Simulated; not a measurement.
# S2U2, r2SCAN: a self-consistent calculation at fixed positions

Program: an electronic-structure code (development build), plane waves with its own PAW datasets. The cell is a known structure type with other elements put in, at an estimated volume. It was generated, and needn't be a real material.

## Input

Lengths are in Å, energies in eV and positions fractional. Keys for the starting density, mixing and convergence are left out.

```yaml
crystal:
  lattice:
    - [4.291708, 5.3466, 0.0]
    - [4.291708, -5.3466, 0.0]
    - [0.0, 0.0, -7.856425]
  atoms:
    - { symbol: S, position: [0.41, 0.59, 0.75] }
    - { symbol: S, position: [0.59, 0.41, 0.25] }
    - { symbol: U, position: [0.1418, 0.8582, 0.75] }
    - { symbol: U, position: [0.8582, 0.1418, 0.25] }
kpoints:
  mp_grid: { grid: [3, 3, 3], shift: [0.0, 0.0, 0.5] }
magnetization:
  spin_polarized: false
scf:
  occupations: { method: fermi_dirac }
  lower_state_search: standard
hamiltonian:
  pseudopotentials: { kind: paw }
  xc: r2scan
basis:
  ecutwfc: 500
```

## Result

- Free energy: -29999.2944 eV per cell, -7499.8236 eV per atom (its zero depends on the PAW datasets)
- Energy extrapolated to zero smearing: -29998.9054 eV per cell
- Valence electrons: 40
- k-points at the start of the run: 8
- Spin: not polarised

Electrons near each atom are the smooth valence density's integral over a sphere (radii in Å: S 1.32, U 1.40). The spheres may overlap, only waves up to 11 Å⁻¹ are summed, and the values aren't ionic charges.

| Atom | Electrons |
|---|---|
| S 1 | 5.06 |
| S 2 | 5.06 |
| U 3 | 10.73 |
| U 4 | 10.73 |

Long-wave Fourier components of the smooth valence density, as the integral over the cell of the density times exp(-iG·r), in electrons:

| h k l | d, Å | Re | Im |
|---|---|---|---|
| 0 1 0 | 6.694 | 4.68 | 0.00 |
| 1 0 0 | 6.694 | 4.68 | 0.00 |
| 1 -1 0 | 5.347 | 0.15 | 0.00 |
| 0 1 1 | 5.095 | -19.9 | 0.00 |
| 0 1 -1 | 5.095 | 19.9 | 0.00 |
| 1 0 1 | 5.095 | 19.9 | 0.00 |
| 1 0 -1 | 5.095 | -19.9 | 0.00 |
| 1 -1 1 | 4.420 | 8.56 | 0.00 |
| 1 -1 -1 | 4.420 | -8.56 | 0.00 |
| 1 1 0 | 4.292 | 25.7 | 0.00 |
| 0 0 2 | 3.928 | -22.8 | 0.00 |
| 0 1 2 | 3.388 | -2.91 | 0.00 |
| 0 1 -2 | 3.388 | -2.91 | 0.00 |
| 1 0 2 | 3.388 | -2.91 | 0.00 |

This state isn't known to be the ground state.
